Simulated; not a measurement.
# Na2Pr2F2, a composed functional: a self-consistent calculation at fixed positions

Program: an electronic-structure code (development build), plane waves with its own PAW datasets. The cell is a known structure type with other elements put in, at an estimated volume. It was generated, and needn't be a real material.

## Input

Lengths are in Å, energies in eV and positions fractional. Keys for the starting density, mixing and convergence are left out.

```yaml
crystal:
  lattice:
    - [4.014407, 0.0, 0.0]
    - [0.0, 4.014407, 0.0]
    - [0.0, 0.0, 7.023209]
  atoms:
    - { symbol: Na, position: [0.25, 0.25, 0.6485] }
    - { symbol: Na, position: [0.75, 0.75, 0.3515] }
    - { symbol: Pr, position: [0.25, 0.25, 0.231] }
    - { symbol: Pr, position: [0.75, 0.75, 0.769] }
    - { symbol: F, position: [0.75, 0.25, 0.0] }
    - { symbol: F, position: [0.25, 0.75, 0.0] }
kpoints:
  mp_grid: { grid: [5, 5, 3], shift: [0.5, 0.5, 0.0] }
magnetization:
  spin_polarized: false
scf:
  occupations: { method: fermi_dirac }
  lower_state_search: "off"
hamiltonian:
  pseudopotentials: { kind: paw }
  xc:
    exchange: { pbe: { weight: 1.0, kappa: 0.981, mu: 0.2199 } }
    correlation: pbe
basis:
  ecutwfc: 420
```

## Result

- Free energy: -18469.1049 eV per cell, -3078.1841 eV per atom (its zero depends on the PAW datasets)
- Energy extrapolated to zero smearing: -18468.6002 eV per cell
- Valence electrons: 58
- k-points at the start of the run: 12
- Spin: not polarised

Electrons near each atom are the smooth valence density's integral over a sphere (radii in Å: Na 1.40, Pr 1.40, F 0.96). The spheres may overlap, only waves up to 11 Å⁻¹ are summed, and the values aren't ionic charges.

| Atom | Electrons |
|---|---|
| Na 1 | 8.63 |
| Na 2 | 8.63 |
| Pr 3 | 10.49 |
| Pr 4 | 10.49 |
| F 5 | 6.70 |
| F 6 | 6.70 |

Long-wave Fourier components of the smooth valence density, as its integral over the cell times exp(-iG·r), in electrons:

| h k l | d, Å | Re | Im |
|---|---|---|---|
| 0 0 1 | 7.023 | 5.77 | 0.00 |
| 0 0 2 | 3.512 | -5.64 | 0.00 |
| 0 1 1 | 3.485 | -2.19 | 0.00 |
| 0 1 -1 | 3.485 | 2.19 | 0.00 |
| 1 0 1 | 3.485 | -2.19 | 0.00 |
| 1 0 -1 | 3.485 | 2.19 | 0.00 |
| 1 1 0 | 2.839 | -12.5 | 0.00 |
| 1 -1 0 | 2.839 | 12.5 | 0.00 |
| 0 1 2 | 2.643 | -14.2 | 0.00 |
| 0 1 -2 | 2.643 | 14.2 | 0.00 |
| 1 0 2 | 2.643 | -14.2 | 0.00 |
| 1 0 -2 | 2.643 | 14.2 | 0.00 |
| 1 1 1 | 2.632 | 16.3 | 0.00 |
| 1 1 -1 | 2.632 | 16.3 | 0.00 |

This state isn't known to be the ground state.
